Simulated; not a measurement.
# GaTi3O12Ba4, r2SCAN: a self-consistent calculation at fixed positions

Program: an electronic-structure code (development build), plane waves with its own PAW datasets. The cell is a crystal's, with a point defect. It was generated, and needn't be a real material.

## Input

Lengths are in Å, energies in eV and positions fractional. Keys for the starting density, mixing and convergence are left out.

```yaml
crystal:
  lattice:
    - [4.00578794, 4.00578794, 0.0]
    - [-4.00578794, 4.00578794, 0.0]
    - [0.0, 0.0, 8.01157589]
  atoms:
    - { symbol: Ga, position: [0.0, 0.0, 0.0] }
    - { symbol: Ti, position: [0.0, 0.0, 0.5] }
    - { symbol: Ti, position: [0.5, 0.5, 0.0] }
    - { symbol: Ti, position: [0.5, 0.5, 0.5] }
    - { symbol: O, position: [0.25, 0.75, 0.0], spin: 0.1667 }
    - { symbol: O, position: [0.25, 0.75, 0.5] }
    - { symbol: O, position: [0.75, 0.25, 0.0], spin: 0.1667 }
    - { symbol: O, position: [0.75, 0.25, 0.5] }
    - { symbol: O, position: [0.25, 0.25, 0.0], spin: 0.1667 }
    - { symbol: O, position: [0.25, 0.25, 0.5] }
    - { symbol: O, position: [0.75, 0.75, 0.0], spin: 0.1667 }
    - { symbol: O, position: [0.75, 0.75, 0.5] }
    - { symbol: O, position: [0.0, 0.0, 0.25], spin: 0.1667 }
    - { symbol: O, position: [0.0, 0.0, 0.75], spin: 0.1667 }
    - { symbol: O, position: [0.5, 0.5, 0.25] }
    - { symbol: O, position: [0.5, 0.5, 0.75] }
    - { symbol: Ba, position: [0.5, 0.0, 0.25] }
    - { symbol: Ba, position: [0.5, 0.0, 0.75] }
    - { symbol: Ba, position: [0.0, 0.5, 0.25] }
    - { symbol: Ba, position: [0.0, 0.5, 0.75] }
kpoints:
  mp_grid: { grid: [3, 3, 3], shift: [0.5, 0.5, 0.0] }
magnetization:
  spin_polarized: true
scf:
  occupations: { method: fermi_dirac, width: 0.0824 }
hamiltonian:
  pseudopotentials: { kind: paw }
  xc: r2scan
basis:
  ecutwfc: 500
```

## Result

- Free energy: -42014.9000 eV per cell, -2100.7450 eV per atom (its zero depends on the PAW datasets)
- Energy extrapolated to zero smearing: -42014.8221 eV per cell
- Valence electrons: 161
- k-points at the start of the run: 6
- Spin: collinear
- Total spin moment of the cell: about 0.6 μB

Electrons near each atom are the smooth valence density's integral over a sphere (radii in Å: Ga 1.40, Ti 1.40, O 0.95, Ba 1.40). The spheres may overlap, only waves up to 11 Å⁻¹ are summed, and the values aren't ionic charges. The spin moments are the program's own, from other spheres that don't overlap.

| Atom | Electrons | Spin moment, μB |
|---|---|---|
| Ga 1 | 12.74 | 0.00 |
| Ti 2 | 11.60 | -0.01 |
| Ti 3 | 11.58 | -0.03 |
| Ti 4 | 11.61 | -0.01 |
| O 5 | 5.71 | 0.12 |
| O 6 | 5.74 | 0.02 |
| O 7 | 5.71 | 0.12 |
| O 8 | 5.74 | 0.02 |
| O 9 | 5.71 | 0.12 |
| O 10 | 5.74 | 0.02 |
| O 11 | 5.71 | 0.12 |
| O 12 | 5.74 | 0.02 |
| O 13 | 5.72 | 0.04 |
| O 14 | 5.72 | 0.04 |
| O 15 | 5.73 | 0.03 |
| O 16 | 5.73 | 0.03 |
| Ba 17 | 7.42 | 0.00 |
| Ba 18 | 7.42 | 0.00 |
| Ba 19 | 7.42 | 0.00 |
| Ba 20 | 7.42 | 0.00 |

Long-wave Fourier components of the smooth valence density, as its integral over the cell times exp(-iG·r), in electrons:

| h k l | d, Å | Re | Im |
|---|---|---|---|
| 0 0 1 | 8.012 | 1.23 | 0.00 |
| 0 1 0 | 5.665 | 1.39 | 0.00 |
| 1 0 0 | 5.665 | 1.39 | 0.00 |
| 0 1 1 | 4.625 | 1.48 | 0.00 |
| 0 1 -1 | 4.625 | 1.48 | 0.00 |
| 1 0 1 | 4.625 | 1.48 | 0.00 |
| 1 0 -1 | 4.625 | 1.48 | 0.00 |
| 0 0 2 | 4.006 | 35.6 | 0.00 |
| 1 1 0 | 4.006 | 35.7 | 0.00 |
| 1 -1 0 | 4.006 | 35.7 | 0.00 |
| 1 1 1 | 3.583 | 1.70 | 0.00 |
| 1 1 -1 | 3.583 | 1.70 | 0.00 |
| 1 -1 1 | 3.583 | 1.70 | 0.00 |
| 1 -1 -1 | 3.583 | 1.70 | 0.00 |

This state isn't known to be the ground state.
